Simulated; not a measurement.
# LaSi3Ir, a composed functional: a self-consistent calculation at fixed positions

Program: an electronic-structure code (development build), plane waves with its own PAW datasets. The cell matches entry 1534501 of the Crystallography Open Database, at 0.991 times its volume per atom.

## Input

Lengths are in Å, energies in eV and positions fractional. Keys for the starting density, mixing and convergence are left out.

```yaml
crystal:
  lattice:
    - [0.0, 4.264834, 0.0]
    - [4.264834, 0.0, 0.0]
    - [2.132417, 2.132417, -4.899873]
  atoms:
    - { symbol: La, position: [0.0, 0.0, 0.0] }
    - { symbol: Si, position: [0.7615, 0.2615, 0.477] }
    - { symbol: Si, position: [0.2615, 0.7615, 0.477] }
    - { symbol: Ir, position: [0.6553, 0.6553, 0.6894] }
    - { symbol: Si, position: [0.4112, 0.4112, 0.1776] }
kpoints:
  mp_grid: { grid: [5, 5, 4], shift: [0.5, 0.5, 0.5] }
magnetization:
  spin_polarized: false
scf:
  occupations: { method: fermi_dirac }
  lower_state_search: "off"
hamiltonian:
  pseudopotentials: { kind: paw }
  xc:
    exchange: { pbe: { weight: 1.0, kappa: 1.143, mu: 0.1267 } }
    correlation: { pbe: { weight: 1.0, beta: 0.059 } }
basis:
  ecutwfc: 420
```

## Result

- Free energy: -19825.3555 eV per cell, -3965.0711 eV per atom (its zero depends on the PAW datasets)
- Energy extrapolated to zero smearing: -19825.3297 eV per cell
- Valence electrons: 40
- k-points at the start of the run: 30
- Spin: not polarised

Electrons near each atom are the smooth valence density's integral over a sphere (radii in Å: La 1.40, Si 1.40, Ir 1.40). The spheres may overlap, only waves up to 11 Å⁻¹ are summed, and the values aren't ionic charges.

| Atom | Electrons |
|---|---|
| La 1 | 8.27 |
| Si 2 | 3.66 |
| Si 3 | 3.66 |
| Ir 4 | 16.40 |
| Si 5 | 3.59 |

Long-wave Fourier components of the smooth valence density, as its integral over the cell times exp(-iG·r), in electrons:

| h k l | d, Å | Re | Im |
|---|---|---|---|
| 0 0 1 | 4.900 | -1.66 | 9.82 |
| 0 1 0 | 3.911 | -2.69 | 9.23 |
| 0 1 1 | 3.911 | -2.69 | -9.23 |
| 1 0 0 | 3.911 | -2.69 | 9.23 |
| 1 0 1 | 3.911 | -2.69 | -9.23 |
| 1 1 1 | 3.016 | 12.9 | 0.00 |
| 1 -1 0 | 3.016 | 12.9 | 0.00 |
| 0 1 2 | 2.593 | 11.3 | -1.13 |
| 0 1 -1 | 2.593 | 11.3 | 1.13 |
| 1 0 2 | 2.593 | 11.3 | -1.13 |
| 1 0 -1 | 2.593 | 11.3 | 1.13 |
| 1 1 0 | 2.568 | 1.20 | -7.35 |
| 1 1 2 | 2.568 | 1.20 | 7.35 |
| 1 -1 1 | 2.568 | 1.20 | 7.35 |

This state isn't known to be the ground state.
